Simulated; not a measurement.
# GaTm4Se8, a composed functional: a self-consistent calculation at fixed positions

Program: an electronic-structure code (development build), plane waves with its own PAW datasets. The cell is a known structure type with other elements put in, then strained and with its atoms displaced. It was generated, and needn't be a real material.

## Input

Lengths are in Å, energies in eV and positions fractional. Keys for the starting density, mixing and convergence are left out.

```yaml
crystal:
  lattice:
    - [-0.016047, 5.301707, 5.303629]
    - [5.293776, -0.037017, 5.324599]
    - [5.269319, 5.29822, -0.01256]
  atoms:
    - { symbol: Ga, position: [0.012312, 0.975739, 0.992692] }
    - { symbol: Tm, position: [0.584262, 0.592461, 0.598239] }
    - { symbol: Tm, position: [0.17652, 0.613851, 0.590732] }
    - { symbol: Tm, position: [0.608592, 0.616033, 0.181385] }
    - { symbol: Tm, position: [0.621493, 0.176437, 0.599588] }
    - { symbol: Se, position: [0.387537, 0.38973, 0.349711] }
    - { symbol: Se, position: [0.879962, 0.387398, 0.368823] }
    - { symbol: Se, position: [0.358777, 0.378814, 0.896046] }
    - { symbol: Se, position: [0.371266, 0.858698, 0.378432] }
    - { symbol: Se, position: [0.88671, 0.86294, 0.841928] }
    - { symbol: Se, position: [0.403296, 0.871808, 0.853524] }
    - { symbol: Se, position: [0.825298, 0.883549, 0.40187] }
    - { symbol: Se, position: [0.852256, 0.398835, 0.868844] }
kpoints:
  mp_grid: { grid: [3, 3, 3], shift: [0.0, 0.0, 0.0] }
magnetization:
  spin_polarized: false
scf:
  occupations: { method: cold, width: 0.0789 }
  lower_state_search: "off"
hamiltonian:
  pseudopotentials: { kind: paw }
  xc: { exchange: pbe, correlation: pbe }
basis:
  ecutwfc: 420
```

## Result

- Free energy: -99187.5132 eV per cell, -7629.8087 eV per atom (its zero depends on the PAW datasets)
- Energy extrapolated to zero smearing: -99187.5410 eV per cell
- Valence electrons: 233
- k-points at the start of the run: 14
- Spin: not polarised

Electrons near each atom are the smooth valence density's integral over a sphere (radii in Å: Ga 1.40, Tm 1.40, Se 1.40). The spheres may overlap, only waves up to 11 Å⁻¹ are summed, and the values aren't ionic charges.

| Atom | Electrons |
|---|---|
| Ga 1 | 12.00 |
| Tm 2 | 21.54 |
| Tm 3 | 21.39 |
| Tm 4 | 21.48 |
| Tm 5 | 21.27 |
| Se 6 | 15.32 |
| Se 7 | 15.41 |
| Se 8 | 15.22 |
| Se 9 | 15.60 |
| Se 10 | 15.15 |
| Se 11 | 15.08 |
| Se 12 | 15.09 |
| Se 13 | 14.99 |

Long-wave Fourier components of the smooth valence density, as its integral over the cell times exp(-iG·r), in electrons:

| h k l | d, Å | Re | Im |
|---|---|---|---|
| 0 1 0 | 6.162 | -32.4 | 26.8 |
| 1 0 0 | 6.130 | -33.1 | 22.6 |
| 0 0 1 | 6.125 | -33.2 | 19.1 |
| 1 1 1 | 6.106 | -34.7 | -17.2 |
| 1 1 0 | 5.320 | 29.9 | 1.21 |
| 1 0 1 | 5.318 | 25.8 | 0.76 |
| 0 1 1 | 5.290 | 20.9 | 3.06 |
| 0 1 -1 | 3.773 | 13.1 | -9.31 |
| 1 -1 0 | 3.765 | 11.9 | 3.85 |
| 1 2 1 | 3.754 | 17.9 | -10.1 |
| 2 1 1 | 3.749 | 16.6 | 1.63 |
| 1 0 -1 | 3.748 | 15.4 | -9.31 |
| 1 1 2 | 3.736 | 18.7 | 1.02 |
| 1 -1 1 | 3.218 | 33.4 | -29.6 |

This state isn't known to be the ground state.
